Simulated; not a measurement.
# Al4Ag4Te8, PBE: a self-consistent calculation at fixed positions

Program: an electronic-structure code (development build), plane waves with its own PAW datasets. The cell is a slab in vacuum. It was generated, and needn't be a real material.

## Input

Lengths are in Å, energies in eV and positions fractional. Keys for the starting density, mixing and convergence are left out.

```yaml
crystal:
  lattice:
    - [7.70581, 0.0, 0.0]
    - [2.782325, -5.719367, 0.0]
    - [0.0, 0.0, 24.04432]
  atoms:
    - { symbol: Al, position: [0.180939, 0.422291, 0.091501] }
    - { symbol: Al, position: [0.636037, 0.156182, 0.334389] }
    - { symbol: Al, position: [0.587658, 0.693053, 0.037953] }
    - { symbol: Al, position: [0.016247, 0.514771, 0.289752] }
    - { symbol: Ag, position: [0.441078, 0.796761, 0.230288] }
    - { symbol: Ag, position: [0.841153, 0.598542, 0.467911] }
    - { symbol: Ag, position: [0.859613, 0.137841, 0.156416] }
    - { symbol: Ag, position: [0.238033, 0.854494, 0.399666] }
    - { symbol: Te, position: [0.90517, 0.338449, 0.084145] }
    - { symbol: Te, position: [0.324114, 0.102862, 0.306047] }
    - { symbol: Te, position: [0.462938, 0.036102, 0.138034] }
    - { symbol: Te, position: [0.939825, 0.831439, 0.372483] }
    - { symbol: Te, position: [0.123196, 0.686581, 0.194234] }
    - { symbol: Te, position: [0.570154, 0.456278, 0.43939] }
    - { symbol: Te, position: [0.272133, 0.625558, 0.003334] }
    - { symbol: Te, position: [0.714961, 0.375066, 0.249161] }
kpoints:
  mp_grid: { grid: [3, 3, 1], shift: [0.5, 0.0, 0.0] }
magnetization:
  spin_polarized: false
scf:
  occupations: { method: fermi_dirac }
  lower_state_search: "off"
hamiltonian:
  pseudopotentials: { kind: paw }
  xc: pbe
basis:
  ecutwfc: 420
```

## Result

- Free energy: -88350.7459 eV per cell, -5521.9216 eV per atom (its zero depends on the PAW datasets)
- Energy extrapolated to zero smearing: -88350.6927 eV per cell
- Valence electrons: 216
- k-points at the start of the run: 5
- Spin: not polarised

Electrons near each atom are the smooth valence density's integral over a sphere (radii in Å: Al 1.40, Ag 1.40, Te 1.40). The spheres may overlap, only waves up to 11 Å⁻¹ are summed, and the values aren't ionic charges.

| Atom | Electrons |
|---|---|
| Al 1 | 2.03 |
| Al 2 | 1.96 |
| Al 3 | 1.66 |
| Al 4 | 1.82 |
| Ag 5 | 18.18 |
| Ag 6 | 17.88 |
| Ag 7 | 18.30 |
| Ag 8 | 18.06 |
| Te 9 | 14.44 |
| Te 10 | 14.22 |
| Te 11 | 14.07 |
| Te 12 | 14.28 |
| Te 13 | 14.09 |
| Te 14 | 14.05 |
| Te 15 | 14.06 |
| Te 16 | 14.17 |

Long-wave Fourier components of the smooth valence density, as its integral over the cell times exp(-iG·r), in electrons:

| h k l | d, Å | Re | Im |
|---|---|---|---|
| 0 0 1 | 24.044 | -3.72 | -140 |
| 0 0 2 | 12.022 | -10.4 | -0.17 |
| 0 0 3 | 8.015 | -21.4 | -33.3 |
| 1 0 0 | 6.929 | 2.19 | -2.01 |
| 1 0 1 | 6.658 | -1.15 | -9.65 |
| 1 0 -1 | 6.658 | 3.07 | -15.4 |
| 0 0 4 | 6.011 | -0.55 | 40.8 |
| 1 0 2 | 6.003 | 29.0 | 2.28 |
| 1 0 -2 | 6.003 | -0.17 | 10.8 |
| 1 1 0 | 5.840 | 31.1 | -25.5 |
| 0 1 0 | 5.719 | -4.69 | 23.5 |
| 1 1 1 | 5.675 | -13.2 | -13.9 |
| 1 1 -1 | 5.675 | 26.9 | 24.8 |
| 0 1 1 | 5.564 | 12.2 | -40.6 |

This state isn't known to be the ground state.
